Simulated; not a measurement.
# Br6Pr2, PBE: a self-consistent calculation at fixed positions

Program: an electronic-structure code (development build), plane waves with its own PAW datasets. The cell is disordered. It was generated, and needn't be a real material.

## Input

Lengths are in Å, energies in eV and positions fractional. Keys for the starting density, mixing and convergence are left out.

```yaml
crystal:
  lattice:
    - [6.219965, 0.069846, -0.413766]
    - [0.361992, 6.242294, 0.590845]
    - [1.035577, -0.129899, 6.463061]
  atoms:
    - { symbol: Br, position: [0.500378, 0.918713, 0.682141] }
    - { symbol: Br, position: [0.144126, 0.025485, 0.335198] }
    - { symbol: Br, position: [0.411015, 0.259677, 0.970915] }
    - { symbol: Br, position: [0.955658, 0.347648, 0.043462] }
    - { symbol: Br, position: [0.695646, 0.259909, 0.421087] }
    - { symbol: Br, position: [0.932753, 0.048215, 0.740539] }
    - { symbol: Pr, position: [0.666354, 0.804234, 0.174903] }
    - { symbol: Pr, position: [0.202385, 0.509484, 0.542838] }
kpoints:
  mp_grid: { grid: [3, 3, 3], shift: [0.5, 0.0, 0.5] }
magnetization:
  spin_polarized: false
scf:
  occupations: { method: fermi_dirac }
  lower_state_search: "off"
hamiltonian:
  pseudopotentials: { kind: paw }
  xc: pbe
basis:
  ecutwfc: 420
```

## Result

- Free energy: -30571.7183 eV per cell, -3821.4648 eV per atom (its zero depends on the PAW datasets)
- Energy extrapolated to zero smearing: -30571.0961 eV per cell
- Valence electrons: 68
- k-points at the start of the run: 14
- Spin: not polarised

Electrons near each atom are the smooth valence density's integral over a sphere (radii in Å: Br 1.40, Pr 1.40). The spheres may overlap, only waves up to 11 Å⁻¹ are summed, and the values aren't ionic charges.

| Atom | Electrons |
|---|---|
| Br 1 | 6.05 |
| Br 2 | 6.07 |
| Br 3 | 6.04 |
| Br 4 | 6.04 |
| Br 5 | 6.07 |
| Br 6 | 6.08 |
| Pr 7 | 10.22 |
| Pr 8 | 10.22 |

Long-wave Fourier components of the smooth valence density, as its integral over the cell times exp(-iG·r), in electrons:

| h k l | d, Å | Re | Im |
|---|---|---|---|
| 0 0 1 | 6.500 | -4.63 | -3.44 |
| 0 1 0 | 6.250 | 5.50 | -5.91 |
| 1 0 0 | 6.198 | -0.43 | 0.85 |
| 1 0 1 | 4.695 | 4.35 | 8.59 |
| 0 1 1 | 4.689 | 5.39 | -1.32 |
| 1 1 0 | 4.528 | -6.50 | 1.61 |
| 0 1 -1 | 4.341 | -0.79 | -2.08 |
| 1 0 -1 | 4.302 | -8.22 | 6.79 |
| 1 -1 0 | 4.284 | 0.11 | 13.0 |
| 1 1 1 | 3.943 | -14.5 | -2.72 |
| 1 -1 1 | 3.590 | 3.47 | -7.26 |
| 1 -1 -1 | 3.564 | 9.48 | 1.22 |
| 1 1 -1 | 3.523 | -1.94 | -8.61 |
| 0 0 2 | 3.250 | 2.34 | -5.93 |

This state isn't known to be the ground state.
